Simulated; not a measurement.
# Ga2Pd2, r2SCAN with spin-orbit coupling: a self-consistent calculation at fixed positions

Program: an electronic-structure code (development build), plane waves with its own PAW datasets. The cell is a known structure type with other elements put in, then strained and with its atoms displaced. It was generated, and needn't be a real material.

## Input

Lengths are in Å, energies in eV and positions fractional. Keys for the starting density, mixing and convergence are left out.

```yaml
crystal:
  lattice:
    - [1.820045, 3.146256, -0.006585]
    - [-1.813926, 3.142723, 0.000451]
    - [-0.009614, -0.004839, 4.97925]
  atoms:
    - { symbol: Ga, position: [0.270409, 0.362277, 0.234919] }
    - { symbol: Ga, position: [0.594558, 0.810603, 0.755378] }
    - { symbol: Pd, position: [0.944535, 0.091112, 0.010172] }
    - { symbol: Pd, position: [0.932583, 0.039255, 0.467038] }
kpoints:
  mp_grid: { grid: [6, 6, 4], shift: [0.0, 0.0, 0.0] }
magnetization:
  noncollinear: true
  spin_orbit: true
scf:
  occupations: { method: cold, width: 0.2606 }
hamiltonian:
  pseudopotentials: { kind: paw_fr }
  xc: r2scan
basis:
  ecutwfc: 500
```

## Result

- Free energy: -21532.2677 eV per cell, -5383.0669 eV per atom (its zero depends on the PAW datasets)
- Energy extrapolated to zero smearing: -21532.2651 eV per cell
- Valence electrons: 62
- k-points at the start of the run: 76
- Spin: spinor wavefunctions, with every site's spin moment under 0.01 μB

Electrons near each atom are the smooth valence density's integral over a sphere (radii in Å: Ga 1.40, Pd 1.40). The spheres may overlap, only waves up to 11 Å⁻¹ are summed, and the values aren't ionic charges.

| Atom | Electrons |
|---|---|
| Ga 1 | 12.86 |
| Ga 2 | 12.50 |
| Pd 3 | 18.12 |
| Pd 4 | 17.98 |

Long-wave Fourier components of the smooth valence density, as the integral over the cell of the density times exp(-iG·r), in electrons:

| h k l | d, Å | Re | Im |
|---|---|---|---|
| 0 0 1 | 4.979 | 1.72 | -4.07 |
| 1 0 0 | 3.149 | 13.5 | 5.08 |
| 1 1 0 | 3.144 | 9.73 | 1.13 |
| 0 1 0 | 3.144 | 19.3 | -7.95 |
| 1 0 -1 | 2.667 | 12.1 | 7.24 |
| 0 1 1 | 2.661 | -16.7 | 2.42 |
| 1 1 -1 | 2.661 | -11.9 | 0.36 |
| 1 1 1 | 2.656 | 10.5 | -7.85 |
| 1 0 1 | 2.656 | -11.8 | -9.81 |
| 0 1 -1 | 2.655 | 13.6 | -9.47 |
| 0 0 2 | 2.490 | 2.53 | 1.71 |
| 1 0 -2 | 1.957 | 21.5 | 6.40 |
| 0 1 2 | 1.954 | 12.8 | -3.63 |
| 1 1 -2 | 1.954 | 22.9 | -4.01 |

This state isn't known to be the ground state.
